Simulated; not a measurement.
# CdF2O2H2, PBE: a self-consistent calculation at fixed positions

Program: an electronic-structure code (development build), plane waves with its own PAW datasets. The system is an isolated atom, molecule or cluster in a periodic box.

## Input

Lengths are in Å, energies in eV and positions fractional. Keys for the starting density, mixing and convergence are left out.

```yaml
crystal:
  lattice:
    - [12.581192, 0.0, 0.0]
    - [0.0, 12.581192, 0.0]
    - [0.0, 0.0, 12.581192]
  atoms:
    - { symbol: Cd, position: [0.5, 0.5, 0.5] }
    - { symbol: F, position: [0.583782563, 0.583782563, 0.583782563] }
    - { symbol: F, position: [0.583782563, 0.416217437, 0.416217437] }
    - { symbol: O, position: [0.411191096, 0.588808904, 0.411191096] }
    - { symbol: H, position: [0.363821015, 0.636178985, 0.449486622] }
    - { symbol: O, position: [0.411191096, 0.411191096, 0.588808904] }
    - { symbol: H, position: [0.42093142, 0.42093142, 0.664734187] }
kpoints:
  mp_grid: { grid: [1, 1, 1], shift: [0.0, 0.0, 0.0] }
magnetization:
  spin_polarized: false
scf:
  occupations: { method: fermi_dirac }
  lower_state_search: "off"
hamiltonian:
  pseudopotentials: { kind: paw }
  xc: pbe
total_charge: 1
basis:
  ecutwfc: 420
```

## Result

- Free energy: -11020.4169 eV per cell, -1574.3453 eV per atom (its zero depends on the PAW datasets)
- Energy extrapolated to zero smearing: -11020.2209 eV per cell
- Valence electrons: 47
- k-points at the start of the run: 1
- Spin: not polarised

Electrons near each atom are the smooth valence density's integral over a sphere (radii in Å: Cd 1.40, F 0.96, O 0.95, H 0.66). The spheres may overlap, only waves up to 11 Å⁻¹ are summed, and the values aren't ionic charges.

| Atom | Electrons |
|---|---|
| Cd 1 | 19.75 |
| F 2 | 6.59 |
| F 3 | 6.59 |
| O 4 | 5.63 |
| H 5 | 1.02 |
| O 6 | 5.63 |
| H 7 | 1.02 |

Long-wave Fourier components of the smooth valence density, as its integral over the cell times exp(-iG·r), in electrons:

| h k l | d, Å | Re | Im |
|---|---|---|---|
| 0 0 1 | 12.581 | -42.0 | 0.37 |
| 0 1 0 | 12.581 | -42.0 | 0.19 |
| 1 0 0 | 12.581 | -42.0 | -0.16 |
| 0 1 1 | 8.896 | 38.0 | -0.65 |
| 0 1 -1 | 8.896 | 37.5 | 0.07 |
| 1 0 1 | 8.896 | 37.9 | -0.40 |
| 1 0 -1 | 8.896 | 37.7 | 0.32 |
| 1 1 0 | 8.896 | 38.0 | -0.13 |
| 1 -1 0 | 8.896 | 37.6 | 0.01 |
| 1 1 1 | 7.264 | -34.7 | -2.93 |
| 1 1 -1 | 7.264 | -34.2 | 3.69 |
| 1 -1 1 | 7.264 | -34.0 | 4.04 |
| 1 -1 -1 | 7.264 | -34.0 | -3.95 |
| 0 0 2 | 6.291 | 29.3 | -0.24 |

This state isn't known to be the ground state.
